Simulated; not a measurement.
# Tl2Bi2S4, PBE: a self-consistent calculation at fixed positions

Program: an electronic-structure code (development build), plane waves with its own PAW datasets. The cell is strained, with displaced atoms. It was generated, and needn't be a real material.

## Input

Lengths are in Å, energies in eV and positions fractional. Keys for the starting density, mixing and convergence are left out.

```yaml
crystal:
  lattice:
    - [5.988869, 3.493229, 0.015498]
    - [-1.98247, 3.469294, 0.010039]
    - [-0.002061, -2.29346, 7.126347]
  atoms:
    - { symbol: Tl, position: [0.186197, 0.729946, 0.52519] }
    - { symbol: Tl, position: [0.708791, 0.313826, 0.530259] }
    - { symbol: Bi, position: [0.007042, 0.974985, 0.035663] }
    - { symbol: Bi, position: [0.524955, 0.457668, 0.969665] }
    - { symbol: S, position: [0.14746, 0.397212, 0.865791] }
    - { symbol: S, position: [0.642641, 0.907353, 0.79927] }
    - { symbol: S, position: [0.295522, 0.126592, 0.234447] }
    - { symbol: S, position: [0.919999, 0.555993, 0.231277] }
kpoints:
  mp_grid: { grid: [3, 5, 3], shift: [0.5, 0.5, 0.0] }
magnetization:
  spin_polarized: false
scf:
  occupations: { method: fermi_dirac }
  lower_state_search: "off"
hamiltonian:
  pseudopotentials: { kind: paw }
  xc: pbe
basis:
  ecutwfc: 420
```

## Result

- Free energy: -51289.1348 eV per cell, -6411.1419 eV per atom (its zero depends on the PAW datasets)
- Energy extrapolated to zero smearing: -51289.1268 eV per cell
- Valence electrons: 80
- k-points at the start of the run: 23
- Spin: not polarised

Electrons near each atom are the smooth valence density's integral over a sphere (radii in Å: Tl 1.40, Bi 1.40, S 1.32). The spheres may overlap, only waves up to 11 Å⁻¹ are summed, and the values aren't ionic charges.

| Atom | Electrons |
|---|---|
| Tl 1 | 11.26 |
| Tl 2 | 11.20 |
| Bi 3 | 13.08 |
| Bi 4 | 12.78 |
| S 5 | 5.42 |
| S 6 | 5.46 |
| S 7 | 5.43 |
| S 8 | 5.44 |

Long-wave Fourier components of the smooth valence density, as its integral over the cell times exp(-iG·r), in electrons:

| h k l | d, Å | Re | Im |
|---|---|---|---|
| 0 0 1 | 7.134 | 9.29 | 1.90 |
| 1 0 0 | 6.848 | 4.66 | -0.77 |
| 1 0 -1 | 5.376 | 3.78 | 7.45 |
| 1 0 1 | 4.596 | -3.39 | -7.97 |
| 0 1 0 | 3.853 | -4.92 | -1.90 |
| 0 1 -1 | 3.843 | 3.98 | 0.41 |
| 0 0 2 | 3.567 | 22.2 | -2.29 |
| 1 1 -1 | 3.427 | 3.33 | -3.17 |
| 2 0 0 | 3.424 | 2.31 | -14.7 |
| 1 -1 0 | 3.406 | 2.17 | -11.1 |
| 1 0 -2 | 3.387 | -0.14 | 7.91 |
| 1 1 0 | 3.312 | 19.6 | 4.53 |
| 2 0 -1 | 3.293 | 16.0 | 6.08 |
| 1 -1 1 | 3.280 | 20.1 | 1.45 |

This state isn't known to be the ground state.
